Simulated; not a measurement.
# Sn6Pt2Ni4Mn2, r2SCAN: a self-consistent calculation at fixed positions

Program: an electronic-structure code (development build), plane waves with its own PAW datasets. The cell is a stack of two films. It was generated, and needn't be a real material.

## Input

Lengths are in Å, energies in eV and positions fractional. Keys for the starting density, mixing and convergence are left out.

```yaml
crystal:
  lattice:
    - [4.469052, 0.026929, -0.104834]
    - [2.211204, -3.806978, 0.037117]
    - [-0.360458, -0.355475, 14.895798]
  atoms:
    - { symbol: Sn, position: [0.087494, 0.264685, 0.202762] }
    - { symbol: Sn, position: [0.407661, 0.585356, 0.454144] }
    - { symbol: Sn, position: [0.400828, 0.628342, 0.063609] }
    - { symbol: Sn, position: [0.737146, 0.950459, 0.317946] }
    - { symbol: Pt, position: [0.740337, 0.93658, 0.125875] }
    - { symbol: Pt, position: [0.057618, 0.276508, 0.380392] }
    - { symbol: Ni, position: [0.05616, 0.408852, 0.710413] }
    - { symbol: Ni, position: [0.385151, 0.758015, 0.930426] }
    - { symbol: Ni, position: [0.358659, 0.771533, 0.60411] }
    - { symbol: Ni, position: [0.716906, 0.084907, 0.823675] }
    - { symbol: Mn, position: [0.740308, 0.085528, 0.670579] }
    - { symbol: Mn, position: [0.039647, 0.408207, 0.890727] }
    - { symbol: Sn, position: [0.033182, 0.416628, 0.553906] }
    - { symbol: Sn, position: [0.37505, 0.757138, 0.779007] }
kpoints:
  mp_grid: { grid: [5, 5, 2], shift: [0.0, 0.0, 0.0] }
magnetization:
  spin_polarized: false
scf:
  occupations: { method: fermi_dirac }
  lower_state_search: "off"
hamiltonian:
  pseudopotentials: { kind: paw }
  xc: r2scan
basis:
  ecutwfc: 500
```

## Result

- Free energy: -92488.3218 eV per cell, -6606.3087 eV per atom (its zero depends on the PAW datasets)
- Energy extrapolated to zero smearing: -92487.9991 eV per cell
- Valence electrons: 222
- k-points at the start of the run: 26
- Spin: not polarised

Electrons near each atom are the smooth valence density's integral over a sphere (radii in Å: Sn 1.40, Pt 1.40, Ni 1.38, Mn 1.40). The spheres may overlap, only waves up to 11 Å⁻¹ are summed, and the values aren't ionic charges.

| Atom | Electrons |
|---|---|
| Sn 1 | 12.32 |
| Sn 2 | 12.49 |
| Sn 3 | 12.66 |
| Sn 4 | 12.36 |
| Pt 5 | 17.09 |
| Pt 6 | 17.28 |
| Ni 7 | 17.81 |
| Ni 8 | 18.23 |
| Ni 9 | 17.87 |
| Ni 10 | 17.67 |
| Mn 11 | 14.41 |
| Mn 12 | 14.15 |
| Sn 13 | 12.57 |
| Sn 14 | 12.54 |

Long-wave Fourier components of the smooth valence density, as its integral over the cell times exp(-iG·r), in electrons:

| h k l | d, Å | Re | Im |
|---|---|---|---|
| 0 0 1 | 14.871 | -3.09 | 32.6 |
| 0 0 2 | 7.436 | -15.1 | 0.88 |
| 0 0 3 | 4.957 | -1.83 | -4.34 |
| 1 0 0 | 3.872 | 6.55 | -10.1 |
| 1 1 0 | 3.837 | -1.28 | -15.1 |
| 0 1 0 | 3.817 | -1.40 | 4.05 |
| 1 0 -1 | 3.808 | -23.4 | 14.2 |
| 0 1 1 | 3.740 | 4.44 | 6.68 |
| 1 1 -1 | 3.731 | 0.71 | -5.06 |
| 0 0 4 | 3.718 | -37.7 | 5.34 |
| 1 1 1 | 3.700 | 8.85 | 19.5 |
| 1 0 1 | 3.689 | -6.27 | 1.72 |
| 0 1 -1 | 3.656 | 17.7 | 23.1 |
| 1 0 -2 | 3.529 | -23.1 | -29.4 |

This state isn't known to be the ground state.
